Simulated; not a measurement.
# S2C3, HSE06: a self-consistent calculation at fixed positions

Program: an electronic-structure code (development build), plane waves with its own PAW datasets. The cell is a known structure type with other elements put in, at an estimated volume. It was generated, and needn't be a real material.

## Input

Lengths are in Å, energies in eV and positions fractional. Keys for the starting density, mixing and convergence are left out.

```yaml
crystal:
  lattice:
    - [2.570116, 2.500424, 0.0]
    - [2.570116, -2.500424, 0.0]
    - [-1.305615, 0.0, -5.142659]
  atoms:
    - { symbol: S, position: [0.8087, 0.8087, 0.2011] }
    - { symbol: S, position: [0.1913, 0.1913, 0.7989] }
    - { symbol: C, position: [0.2989, 0.2989, 0.2615] }
    - { symbol: C, position: [0.7011, 0.7011, 0.7385] }
    - { symbol: C, position: [0.5, 0.5, 0.5] }
kpoints:
  mp_grid: { grid: [3, 3, 2], shift: [0, 0, 0] }
magnetization:
  spin_polarized: false
scf:
  occupations: { method: methfessel_paxton, width: 0.0269 }
hamiltonian:
  pseudopotentials: { kind: paw }
  xc: hse06
basis:
  ecutwfc: 420
```

## Result

The hybrid ran on the mesh above. Its free energy and density were then corrected to a 5×5×4 mesh, by adding the change that a PBE run showed between the two meshes.

- Free energy: -2545.0902 eV per cell, -509.0180 eV per atom (its zero depends on the PAW datasets)
- Valence electrons: 24
- k-points at the start of the run: 8
- Spin: not polarised

Electrons near each atom are the smooth valence density's integral over a sphere (radii in Å: S 1.32, C 1.06). The spheres may overlap, only waves up to 11 Å⁻¹ are summed, and the values aren't ionic charges.

| Atom | Electrons |
|---|---|
| S 1 | 4.91 |
| S 2 | 4.91 |
| C 3 | 3.61 |
| C 4 | 3.61 |
| C 5 | 4.18 |

Long-wave Fourier components of the smooth valence density, as its integral over the cell times exp(-iG·r), in electrons:

| h k l | d, Å | Re | Im |
|---|---|---|---|
| 0 0 1 | 5.143 | -1.02 | 0.00 |
| 1 0 0 | 3.530 | -1.83 | 0.00 |
| 0 1 0 | 3.530 | -1.83 | 0.00 |
| 1 0 -1 | 3.180 | 2.64 | 0.00 |
| 0 1 -1 | 3.180 | 2.64 | 0.00 |
| 0 1 1 | 2.699 | 2.43 | 0.00 |
| 1 0 1 | 2.699 | 2.43 | 0.00 |
| 0 0 2 | 2.571 | -4.63 | 0.00 |
| 1 -1 0 | 2.500 | 8.47 | 0.00 |
| 1 1 -1 | 2.496 | -6.41 | 0.00 |
| 1 1 0 | 2.491 | -3.54 | 0.00 |
| 0 1 -2 | 2.276 | -3.20 | 0.00 |
| 1 0 -2 | 2.276 | -3.20 | 0.00 |
| 1 -1 1 | 2.249 | -0.94 | 0.00 |

This state isn't known to be the ground state.
